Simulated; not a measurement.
# LuAs, r2SCAN: a self-consistent calculation at fixed positions

Program: an electronic-structure code (development build), plane waves with its own PAW datasets. The cell is a known structure type with other elements put in, then strained and with its atoms displaced. It was generated, and needn't be a real material.

## Input

Lengths are in Å, energies in eV and positions fractional. Keys for the starting density, mixing and convergence are left out.

```yaml
crystal:
  lattice:
    - [-0.015462, 2.980616, 2.964424]
    - [2.878913, 0.042351, 2.906611]
    - [2.88961, 2.933499, 0.031655]
  atoms:
    - { symbol: Lu, position: [0.012024, 0.05612, 0.991644] }
    - { symbol: As, position: [0.494302, 0.513115, 0.478685] }
kpoints:
  mp_grid: { grid: [5, 5, 5], shift: [0.5, 0.0, 0.0] }
magnetization:
  spin_polarized: false
scf:
  occupations: { method: fermi_dirac }
  lower_state_search: "off"
hamiltonian:
  pseudopotentials: { kind: paw }
  xc: r2scan
basis:
  ecutwfc: 500
```

## Result

- Free energy: -19611.4749 eV per cell, -9805.7375 eV per atom (its zero depends on the PAW datasets)
- Energy extrapolated to zero smearing: -19611.4740 eV per cell
- Valence electrons: 40
- k-points at the start of the run: 63
- Spin: not polarised

Electrons near each atom are the smooth valence density's integral over a sphere (radii in Å: Lu 1.40, As 1.40). The spheres may overlap, only waves up to 11 Å⁻¹ are summed, and the values aren't ionic charges.

| Atom | Electrons |
|---|---|
| Lu 1 | 22.77 |
| As 2 | 14.31 |

Long-wave Fourier components of the smooth valence density, as its integral over the cell times exp(-iG·r), in electrons:

| h k l | d, Å | Re | Im |
|---|---|---|---|
| 1 0 0 | 3.413 | 7.29 | -1.79 |
| 1 1 1 | 3.388 | 6.08 | -7.71 |
| 0 0 1 | 3.341 | 7.36 | -0.51 |
| 0 1 0 | 3.324 | 6.20 | -5.39 |
| 1 0 1 | 2.935 | 26.8 | 1.31 |
| 1 1 0 | 2.919 | 25.3 | -7.45 |
| 0 1 1 | 2.892 | 25.9 | -4.43 |
| 2 1 1 | 2.102 | 19.3 | -4.84 |
| 1 0 -1 | 2.063 | 20.1 | -2.37 |
| 1 -1 0 | 2.061 | 19.7 | 4.40 |
| 1 1 2 | 2.058 | 19.4 | -2.51 |
| 1 2 1 | 2.045 | 16.9 | -8.52 |
| 0 1 -1 | 2.039 | 18.9 | -6.61 |
| 2 0 1 | 1.784 | 4.94 | -2.36 |

This state isn't known to be the ground state.
